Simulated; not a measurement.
# Eu2Os3B5, PBE: a self-consistent calculation at fixed positions

Program: an electronic-structure code (development build), plane waves with its own PAW datasets. The cell is disordered. It was generated, and needn't be a real material.

## Input

Lengths are in Å, energies in eV and positions fractional. Keys for the starting density, mixing and convergence are left out.

```yaml
crystal:
  lattice:
    - [5.132411, -0.13131, 0.885932]
    - [-0.072936, 5.836612, 0.169626]
    - [1.200479, 1.487048, 5.734996]
  atoms:
    - { symbol: Eu, position: [0.168348, 0.134804, 0.575048] }
    - { symbol: Eu, position: [0.066504, 0.474569, 0.008976] }
    - { symbol: Os, position: [0.12422, 0.662883, 0.47078] }
    - { symbol: Os, position: [0.593614, 0.500919, 0.574225] }
    - { symbol: B, position: [0.505736, 0.317347, 0.095578] }
    - { symbol: B, position: [0.72609, 0.164865, 0.444558] }
    - { symbol: Os, position: [0.943187, 0.935877, 0.13508] }
    - { symbol: B, position: [0.519126, 0.016116, 0.802963] }
    - { symbol: B, position: [0.759998, 0.770817, 0.832393] }
    - { symbol: B, position: [0.566083, 0.673796, 0.190563] }
kpoints:
  mp_grid: { grid: [4, 3, 4], shift: [0.0, 0.0, 0.0] }
magnetization:
  spin_polarized: false
scf:
  occupations: { method: fermi_dirac }
  lower_state_search: "off"
hamiltonian:
  pseudopotentials: { kind: paw }
  xc: pbe
basis:
  ecutwfc: 420
```

## Result

- Free energy: -52444.6256 eV per cell, -5244.4626 eV per atom (its zero depends on the PAW datasets)
- Energy extrapolated to zero smearing: -52443.8737 eV per cell
- Valence electrons: 97
- k-points at the start of the run: 26
- Spin: not polarised

Electrons near each atom are the smooth valence density's integral over a sphere (radii in Å: Eu 1.40, Os 1.40, B 1.15). The spheres may overlap, only waves up to 11 Å⁻¹ are summed, and the values aren't ionic charges.

| Atom | Electrons |
|---|---|
| Eu 1 | 14.88 |
| Eu 2 | 14.85 |
| Os 3 | 14.69 |
| Os 4 | 14.61 |
| B 5 | 2.21 |
| B 6 | 2.52 |
| Os 7 | 14.55 |
| B 8 | 2.39 |
| B 9 | 2.57 |
| B 10 | 2.66 |

Long-wave Fourier components of the smooth valence density, as its integral over the cell times exp(-iG·r), in electrons:

| h k l | d, Å | Re | Im |
|---|---|---|---|
| 0 1 0 | 5.564 | -10.8 | 4.11 |
| 0 0 1 | 5.397 | -12.2 | -0.99 |
| 1 0 0 | 4.830 | 22.4 | -8.81 |
| 0 1 1 | 4.636 | 11.6 | -3.97 |
| 1 0 1 | 4.540 | 14.4 | -1.87 |
| 1 -1 0 | 3.933 | 11.9 | -5.17 |
| 1 1 1 | 3.746 | -0.78 | 4.79 |
| 1 1 0 | 3.416 | 3.22 | 5.37 |
| 0 1 -1 | 3.396 | -4.09 | 5.22 |
| 1 -1 1 | 3.326 | -3.46 | 15.4 |
| 1 0 -1 | 3.073 | 6.80 | 15.9 |
| 1 -1 -1 | 3.049 | -9.34 | 10.3 |
| 1 0 2 | 2.853 | 13.0 | -15.2 |
| 0 2 1 | 2.848 | 15.8 | 24.5 |

This state isn't known to be the ground state.
